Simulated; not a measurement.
# Zr2Mg4, r2SCAN: a self-consistent calculation at fixed positions

Program: an electronic-structure code (development build), plane waves with its own PAW datasets. The cell is a known structure type with other elements put in, then strained and with its atoms displaced. It was generated, and needn't be a real material.

## Input

Lengths are in Å, energies in eV and positions fractional. Keys for the starting density, mixing and convergence are left out.

```yaml
crystal:
  lattice:
    - [-0.066277, 3.805293, 3.799199]
    - [3.678167, -0.017458, 3.75038]
    - [3.850902, 3.92921, -0.190193]
  atoms:
    - { symbol: Zr, position: [0.926418, 0.99678, 0.029014] }
    - { symbol: Zr, position: [0.26001, 0.233773, 0.241161] }
    - { symbol: Mg, position: [0.592367, 0.624675, 0.652467] }
    - { symbol: Mg, position: [0.142061, 0.607576, 0.644116] }
    - { symbol: Mg, position: [0.628323, 0.615856, 0.123298] }
    - { symbol: Mg, position: [0.64657, 0.110903, 0.608736] }
kpoints:
  mp_grid: { grid: [4, 4, 4], shift: [0.5, 0.5, 0.0] }
magnetization:
  spin_polarized: false
scf:
  occupations: { method: methfessel_paxton, width: 0.0251 }
  lower_state_search: "off"
hamiltonian:
  pseudopotentials: { kind: paw }
  xc: r2scan
basis:
  ecutwfc: 500
```

## Result

- Free energy: -16093.6191 eV per cell, -2682.2698 eV per atom (its zero depends on the PAW datasets)
- Energy extrapolated to zero smearing: -16093.6192 eV per cell
- Valence electrons: 64
- k-points at the start of the run: 32
- Spin: not polarised

Electrons near each atom are the smooth valence density's integral over a sphere (radii in Å: Zr 1.40, Mg 1.40). The spheres may overlap, only waves up to 11 Å⁻¹ are summed, and the values aren't ionic charges.

| Atom | Electrons |
|---|---|
| Zr 1 | 9.99 |
| Zr 2 | 9.97 |
| Mg 3 | 9.30 |
| Mg 4 | 9.27 |
| Mg 5 | 9.32 |
| Mg 6 | 9.31 |

Long-wave Fourier components of the smooth valence density, as its integral over the cell times exp(-iG·r), in electrons:

| h k l | d, Å | Re | Im |
|---|---|---|---|
| 0 0 1 | 4.630 | -1.54 | 2.72 |
| 1 0 0 | 4.438 | -5.52 | 6.09 |
| 0 1 0 | 4.359 | -2.94 | 3.08 |
| 1 1 1 | 4.335 | -4.77 | -0.56 |
| 1 0 1 | 3.873 | 1.58 | 2.04 |
| 1 1 0 | 3.862 | 1.43 | 3.41 |
| 0 1 1 | 3.791 | -3.49 | -2.41 |
| 1 0 -1 | 2.793 | 8.79 | 3.60 |
| 0 1 -1 | 2.784 | 10.2 | 3.84 |
| 1 1 2 | 2.745 | 10.1 | 1.41 |
| 2 1 1 | 2.688 | 9.03 | 3.18 |
| 1 -1 0 | 2.675 | 9.62 | 5.09 |
| 1 2 1 | 2.626 | 9.49 | 1.95 |
| 1 1 -1 | 2.396 | 10.9 | -12.5 |

This state isn't known to be the ground state.
